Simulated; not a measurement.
# I2CH2RhF6O2, r2SCAN: a self-consistent calculation at fixed positions

Program: an electronic-structure code (development build), plane waves with its own PAW datasets. The cell is a stack of two films. It was generated, and needn't be a real material.

## Input

Lengths are in Å, energies in eV and positions fractional. Keys for the starting density, mixing and convergence are left out.

```yaml
crystal:
  lattice:
    - [4.530188, -0.049121, -0.043212]
    - [1.234848, -7.082049, 0.081797]
    - [-0.07319, -0.100961, 7.870675]
  atoms:
    - { symbol: I, position: [0.609548, 0.745638, 0.099779] }
    - { symbol: I, position: [0.740897, 0.248664, 0.220441] }
    - { symbol: C, position: [0.558348, 0.454713, 0.040167] }
    - { symbol: H, position: [0.316168, 0.45131, 0.055783] }
    - { symbol: H, position: [0.185308, 0.578364, 0.384177] }
    - { symbol: Rh, position: [0.764447, 0.544553, 0.80033] }
    - { symbol: F, position: [0.812191, 0.019567, 0.592971] }
    - { symbol: F, position: [0.616358, 0.613209, 0.556382] }
    - { symbol: O, position: [0.301892, 0.125704, 0.810266] }
    - { symbol: O, position: [0.224138, 0.004097, 0.790107] }
    - { symbol: F, position: [0.970643, 0.350766, 0.704208] }
    - { symbol: F, position: [0.545596, 0.763555, 0.890664] }
    - { symbol: F, position: [0.048384, 0.677127, 0.739884] }
    - { symbol: F, position: [0.499597, 0.439259, 0.861241] }
kpoints:
  mp_grid: { grid: [4, 3, 3], shift: [0.5, 0.5, 0.0] }
magnetization:
  spin_polarized: false
scf:
  occupations: { method: fermi_dirac }
  lower_state_search: "off"
hamiltonian:
  pseudopotentials: { kind: paw }
  xc: r2scan
basis:
  ecutwfc: 500
```

## Result

- Free energy: -27719.6912 eV per cell, -1979.9779 eV per atom (its zero depends on the PAW datasets)
- Energy extrapolated to zero smearing: -27719.5117 eV per cell
- Valence electrons: 111
- k-points at the start of the run: 18
- Spin: not polarised

Electrons near each atom are the smooth valence density's integral over a sphere (radii in Å: I 1.40, C 1.06, H 0.66, Rh 1.40, F 0.96, O 0.95). The spheres may overlap, only waves up to 11 Å⁻¹ are summed, and the values aren't ionic charges.

| Atom | Electrons |
|---|---|
| I 1 | 15.93 |
| I 2 | 15.09 |
| C 3 | 4.36 |
| H 4 | 0.87 |
| H 5 | 0.39 |
| Rh 6 | 18.69 |
| F 7 | 6.54 |
| F 8 | 6.60 |
| O 9 | 6.63 |
| O 10 | 6.61 |
| F 11 | 6.82 |
| F 12 | 7.08 |
| F 13 | 6.79 |
| F 14 | 7.19 |

Long-wave Fourier components of the smooth valence density, as its integral over the cell times exp(-iG·r), in electrons:

| h k l | d, Å | Re | Im |
|---|---|---|---|
| 0 0 1 | 7.868 | 22.0 | 28.3 |
| 0 1 0 | 7.066 | -21.5 | 7.60 |
| 0 1 1 | 5.327 | -18.0 | -3.46 |
| 0 1 -1 | 5.190 | 1.88 | 19.6 |
| 1 0 0 | 4.454 | -15.1 | 35.5 |
| 1 1 0 | 4.123 | 3.25 | -30.0 |
| 0 0 2 | 3.934 | -26.1 | -6.51 |
| 1 0 -1 | 3.915 | -26.6 | -7.45 |
| 1 0 1 | 3.838 | -10.5 | 12.9 |
| 1 1 -1 | 3.661 | -17.3 | 0.88 |
| 1 1 1 | 3.643 | 8.65 | -27.1 |
| 0 2 0 | 3.533 | -5.39 | -12.0 |
| 1 -1 0 | 3.491 | 8.65 | -4.12 |
| 0 1 2 | 3.476 | 7.98 | 9.75 |

This state isn't known to be the ground state.
